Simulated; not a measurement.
# Si4F8, PBE: a self-consistent calculation at fixed positions

Program: an electronic-structure code (development build), plane waves with its own PAW datasets. The cell is a known structure type with other elements put in, then strained and with its atoms displaced. It was generated, and needn't be a real material.

## Input

Lengths are in Å, energies in eV and positions fractional. Keys for the starting density, mixing and convergence are left out.

```yaml
crystal:
  lattice:
    - [4.501292, -0.011553, -0.037141]
    - [-0.012727, 4.958416, 0.036415]
    - [-0.065938, 0.058681, 7.851682]
  atoms:
    - { symbol: Si, position: [0.21727, 0.998752, 0.121947] }
    - { symbol: Si, position: [0.27253, 0.966962, 0.635829] }
    - { symbol: Si, position: [0.762417, 0.471477, 0.867247] }
    - { symbol: Si, position: [0.755936, 0.51264, 0.366374] }
    - { symbol: F, position: [0.967702, 0.042189, 0.984803] }
    - { symbol: F, position: [0.54916, 0.922453, 0.47786] }
    - { symbol: F, position: [0.481992, 0.430421, 0.019612] }
    - { symbol: F, position: [0.068294, 0.573194, 0.514704] }
    - { symbol: F, position: [0.066488, 0.261945, 0.270278] }
    - { symbol: F, position: [0.376989, 0.758217, 0.768307] }
    - { symbol: F, position: [0.557329, 0.245428, 0.713455] }
    - { symbol: F, position: [0.909876, 0.74217, 0.230143] }
kpoints:
  mp_grid: { grid: [4, 4, 3], shift: [0.5, 0.5, 0.0] }
magnetization:
  spin_polarized: false
scf:
  occupations: { method: fermi_dirac }
  lower_state_search: "off"
hamiltonian:
  pseudopotentials: { kind: paw }
  xc: pbe
basis:
  ecutwfc: 420
```

## Result

- Free energy: -9011.5925 eV per cell, -750.9660 eV per atom (its zero depends on the PAW datasets)
- Energy extrapolated to zero smearing: -9011.5925 eV per cell
- Valence electrons: 72
- k-points at the start of the run: 24
- Spin: not polarised

Electrons near each atom are the smooth valence density's integral over a sphere (radii in Å: Si 1.40, F 0.96). The spheres may overlap, only waves up to 11 Å⁻¹ are summed, and the values aren't ionic charges.

| Atom | Electrons |
|---|---|
| Si 1 | 4.62 |
| Si 2 | 5.21 |
| Si 3 | 3.48 |
| Si 4 | 3.98 |
| F 5 | 6.83 |
| F 6 | 6.73 |
| F 7 | 6.72 |
| F 8 | 6.71 |
| F 9 | 6.73 |
| F 10 | 6.86 |
| F 11 | 6.73 |
| F 12 | 6.80 |

Long-wave Fourier components of the smooth valence density, as its integral over the cell times exp(-iG·r), in electrons:

| h k l | d, Å | Re | Im |
|---|---|---|---|
| 0 0 1 | 7.850 | -0.76 | -0.49 |
| 0 1 0 | 4.958 | 0.08 | 1.65 |
| 1 0 0 | 4.501 | 0.63 | -1.60 |
| 0 1 1 | 4.220 | 0.58 | -5.10 |
| 0 1 -1 | 4.164 | 0.67 | -7.89 |
| 1 0 -1 | 3.933 | -2.16 | 18.5 |
| 0 0 2 | 3.925 | 0.12 | -1.17 |
| 1 0 1 | 3.877 | 4.54 | -16.7 |
| 1 -1 0 | 3.341 | -1.20 | -1.01 |
| 1 1 0 | 3.324 | 1.32 | 2.05 |
| 0 1 2 | 3.100 | -0.64 | 1.00 |
| 1 -1 -1 | 3.099 | 17.6 | 8.45 |
| 1 1 -1 | 3.064 | 20.2 | -12.7 |
| 1 1 1 | 3.058 | 17.4 | 10.1 |

This state isn't known to be the ground state.
